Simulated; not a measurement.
# Au3In3Ga3, a composed functional: a self-consistent calculation at fixed positions

Program: an electronic-structure code (development build), plane waves with its own PAW datasets. The cell is a known structure type with other elements put in, at an estimated volume. It was generated, and needn't be a real material.

## Input

Lengths are in Å, energies in eV and positions fractional. Keys for the starting density, mixing and convergence are left out.

```yaml
crystal:
  lattice:
    - [3.649096, 6.320417, 0.0]
    - [-3.649096, 6.320417, 0.0]
    - [0.0, 0.0, 3.824078]
  atoms:
    - { symbol: Au, position: [0.3333, 0.3334, 0.0] }
    - { symbol: Au, position: [0.6667, 0.6666, 0.0] }
    - { symbol: In, position: [0.245, 0.755, 0.0] }
    - { symbol: In, position: [0.755, 0.0, 0.0] }
    - { symbol: In, position: [0.0, 0.245, 0.0] }
    - { symbol: Ga, position: [0.585, 0.415, 0.5] }
    - { symbol: Ga, position: [0.415, 0.0, 0.5] }
    - { symbol: Ga, position: [0.0, 0.585, 0.5] }
    - { symbol: Au, position: [0.0, 0.0, 0.5] }
kpoints:
  mp_grid: { grid: [2, 2, 3], shift: [0, 0, 0] }
magnetization:
  spin_polarized: false
scf:
  occupations: { method: fermi_dirac }
hamiltonian:
  pseudopotentials: { kind: paw }
  xc: { exchange: pbesol, correlation: pbesol, exx: { coeff: 0.101 } }
basis:
  ecutwfc: 420
```

## Result

The hybrid ran on the mesh above. Its free energy and density were then corrected to a 3×3×5 mesh, by adding the change that a PBEsol run showed between the two meshes.

- Free energy: -66918.0386 eV per cell, -7435.3376 eV per atom (its zero depends on the PAW datasets)
- Valence electrons: 135
- k-points at the start of the run: 6
- Spin: not polarised

Electrons near each atom are the smooth valence density's integral over a sphere (radii in Å: Au 1.40, In 1.40, Ga 1.40). The spheres may overlap, only waves up to 11 Å⁻¹ are summed, and the values aren't ionic charges.

| Atom | Electrons |
|---|---|
| Au 1 | 17.85 |
| Au 2 | 17.85 |
| In 3 | 11.64 |
| In 4 | 11.64 |
| In 5 | 11.64 |
| Ga 6 | 11.81 |
| Ga 7 | 11.81 |
| Ga 8 | 11.81 |
| Au 9 | 18.23 |

Long-wave Fourier components of the smooth valence density, as its integral over the cell times exp(-iG·r), in electrons:

| h k l | d, Å | Re | Im |
|---|---|---|---|
| 0 1 0 | 6.320 | 3.41 | 0.00 |
| 1 0 0 | 6.320 | 3.42 | 0.00 |
| 1 1 0 | 6.320 | 3.42 | 0.00 |
| 0 0 1 | 3.824 | 10.6 | 0.00 |
| 1 2 0 | 3.649 | 20.2 | -1.88 |
| 1 -1 0 | 3.649 | 20.2 | -1.88 |
| 2 1 0 | 3.649 | 20.2 | 1.88 |
| 0 1 1 | 3.272 | -9.72 | 0.00 |
| 0 1 -1 | 3.272 | -9.72 | 0.00 |
| 1 0 1 | 3.272 | -9.70 | 0.00 |
| 1 0 -1 | 3.272 | -9.70 | 0.00 |
| 1 1 1 | 3.272 | -9.70 | 0.00 |
| 1 1 -1 | 3.272 | -9.70 | 0.00 |
| 0 2 0 | 3.160 | 10.4 | 0.00 |

This state isn't known to be the ground state.
